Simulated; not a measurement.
# B2NdPd2, PBE +U: a self-consistent calculation at fixed positions

Program: an electronic-structure code (development build), plane waves with its own PAW datasets. The cell is a known structure type with other elements put in, then strained and with its atoms displaced. It was generated, and needn't be a real material.

## Input

Lengths are in Å, energies in eV and positions fractional. Keys for the starting density, mixing and convergence are left out.

```yaml
crystal:
  lattice:
    - [0.006589, 3.86067, 0.00867]
    - [3.845256, 0.006589, 0.001775]
    - [1.923775, 1.923137, -4.633506]
  atoms:
    - { symbol: B, position: [0.353585, 0.393598, 0.2458] }
    - { symbol: B, position: [0.598528, 0.616824, 0.768403] }
    - { symbol: Nd, position: [0.98775, 0.037067, 0.998851] }
    - { symbol: Pd, position: [0.774219, 0.268704, 0.481108] }
    - { symbol: Pd, position: [0.256506, 0.747849, 0.491331] }
kpoints:
  mp_grid: { grid: [5, 5, 4], shift: [0.5, 0.0, 0.5] }
magnetization:
  spin_polarized: true
scf:
  occupations: { method: fermi_dirac }
hamiltonian:
  pseudopotentials: { kind: paw }
  xc: pbe
  hubbard:
    projectors: all-electron-ortho-atomic
    sites: [{ species: Nd, l: f, u_eff: 6.39 }]
basis:
  ecutwfc: 420
```

## Result

- Free energy: -21588.8063 eV per cell, -4317.7613 eV per atom (its zero depends on the PAW datasets)
- Energy extrapolated to zero smearing: -21588.7460 eV per cell
- Valence electrons: 56
- k-points at the start of the run: 50
- Spin: collinear
- Total spin moment of the cell: about 3.2 μB

Electrons near each atom are the smooth valence density's integral over a sphere (radii in Å: B 1.15, Nd 1.40, Pd 1.40). The spheres may overlap, only waves up to 11 Å⁻¹ are summed, and the values aren't ionic charges. The spin moments are the program's own, from other spheres that don't overlap.

| Atom | Electrons | Spin moment, μB |
|---|---|---|
| B 1 | 2.81 | 0.00 |
| B 2 | 2.63 | 0.01 |
| Nd 3 | 11.60 | 3.00 |
| Pd 4 | 17.70 | 0.02 |
| Pd 5 | 17.69 | 0.02 |

Eigenvalues of the Hubbard occupation matrices (spin up; spin down):

- Nd 3 4f: 0.01 0.01 0.01 0.01 1.00 1.00 1.00; 0.00 0.00 0.01 0.01 0.01 0.01 0.01

Long-wave Fourier components of the smooth valence density, as its integral over the cell times exp(-iG·r), in electrons:

| h k l | d, Å | Re | Im |
|---|---|---|---|
| 0 0 1 | 4.639 | -19.3 | -2.51 |
| 1 0 0 | 3.570 | 6.92 | 0.10 |
| 1 0 1 | 3.559 | 4.71 | 0.40 |
| 0 1 0 | 3.553 | 3.33 | -1.66 |
| 0 1 1 | 3.551 | 6.17 | -1.57 |
| 1 1 1 | 2.729 | -13.4 | 0.67 |
| 1 -1 0 | 2.720 | -13.7 | 3.11 |
| 1 0 -1 | 2.419 | 4.09 | 0.85 |
| 0 1 -1 | 2.411 | 7.32 | -1.36 |
| 0 1 2 | 2.409 | 5.62 | -1.15 |
| 1 0 2 | 2.408 | 5.47 | 0.48 |
| 1 1 0 | 2.356 | 22.5 | -3.35 |
| 1 -1 -1 | 2.349 | 22.3 | -1.10 |
| 1 1 2 | 2.348 | 22.7 | -0.18 |

This state isn't known to be the ground state. An open f shell has many self-consistent states, and a run often ends in a higher one.
